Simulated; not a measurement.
# Ge2Au2Y2, ωPBEh: a self-consistent calculation at fixed positions

Program: an electronic-structure code (development build), plane waves with its own PAW datasets. The cell matches entry 1510171 of the Crystallography Open Database, at 1.019 times its volume per atom.

## Input

Lengths are in Å, energies in eV and positions fractional. Keys for the starting density, mixing and convergence are left out.

```yaml
crystal:
  lattice:
    - [2.218988, 3.843397, 0.0]
    - [-2.218988, 3.843397, 0.0]
    - [0.0, 0.0, 7.354962]
  atoms:
    - { symbol: Ge, position: [0.3333, 0.3334, 0.825] }
    - { symbol: Ge, position: [0.6666, 0.6667, 0.325] }
    - { symbol: Au, position: [0.3333, 0.3334, 0.25] }
    - { symbol: Au, position: [0.6666, 0.6667, 0.75] }
    - { symbol: "Y", position: [0.0, 0.0, 0.0341] }
    - { symbol: "Y", position: [0.0, 0.0, 0.5341] }
kpoints:
  mp_grid: { grid: [3, 3, 2], shift: [0, 0, 0] }
magnetization:
  spin_polarized: false
scf:
  occupations: { method: fermi_dirac, width: 0.0756 }
hamiltonian:
  pseudopotentials: { kind: paw }
  xc: wpbeh
basis:
  ecutwfc: 420
```

## Result

The hybrid ran on the mesh above. Its free energy and density were then corrected to a 5×5×3 mesh, by adding the change that a PBE run showed between the two meshes.

- Free energy: -42578.4596 eV per cell, -7096.4099 eV per atom (its zero depends on the PAW datasets)
- Valence electrons: 88
- k-points at the start of the run: 8
- Spin: not polarised

Electrons near each atom are the smooth valence density's integral over a sphere (radii in Å: Ge 1.40, Au 1.40, Y 1.40). The spheres may overlap, only waves up to 11 Å⁻¹ are summed, and the values aren't ionic charges.

| Atom | Electrons |
|---|---|
| Ge 1 | 13.06 |
| Ge 2 | 13.06 |
| Au 3 | 18.07 |
| Au 4 | 18.07 |
| Y 5 | 8.81 |
| Y 6 | 8.81 |

Long-wave Fourier components of the smooth valence density, as its integral over the cell times exp(-iG·r), in electrons:

| h k l | d, Å | Re | Im |
|---|---|---|---|
| 0 1 0 | 3.843 | -11.7 | 0.01 |
| 1 0 0 | 3.843 | -11.7 | -0.01 |
| 1 1 0 | 3.843 | -11.7 | 0.00 |
| 0 0 2 | 3.678 | -28.2 | 12.1 |
| 0 1 1 | 3.406 | -6.49 | -8.21 |
| 0 1 -1 | 3.406 | 6.49 | -8.21 |
| 1 0 1 | 3.406 | -6.49 | -8.21 |
| 1 0 -1 | 3.406 | 6.49 | -8.21 |
| 1 1 1 | 3.406 | 6.49 | 8.21 |
| 1 1 -1 | 3.406 | -6.49 | 8.21 |
| 0 1 2 | 2.657 | 23.7 | -11.0 |
| 0 1 -2 | 2.657 | 23.7 | 11.0 |
| 1 0 2 | 2.657 | 23.7 | -11.0 |
| 1 0 -2 | 2.657 | 23.7 | 11.0 |

This state isn't known to be the ground state.
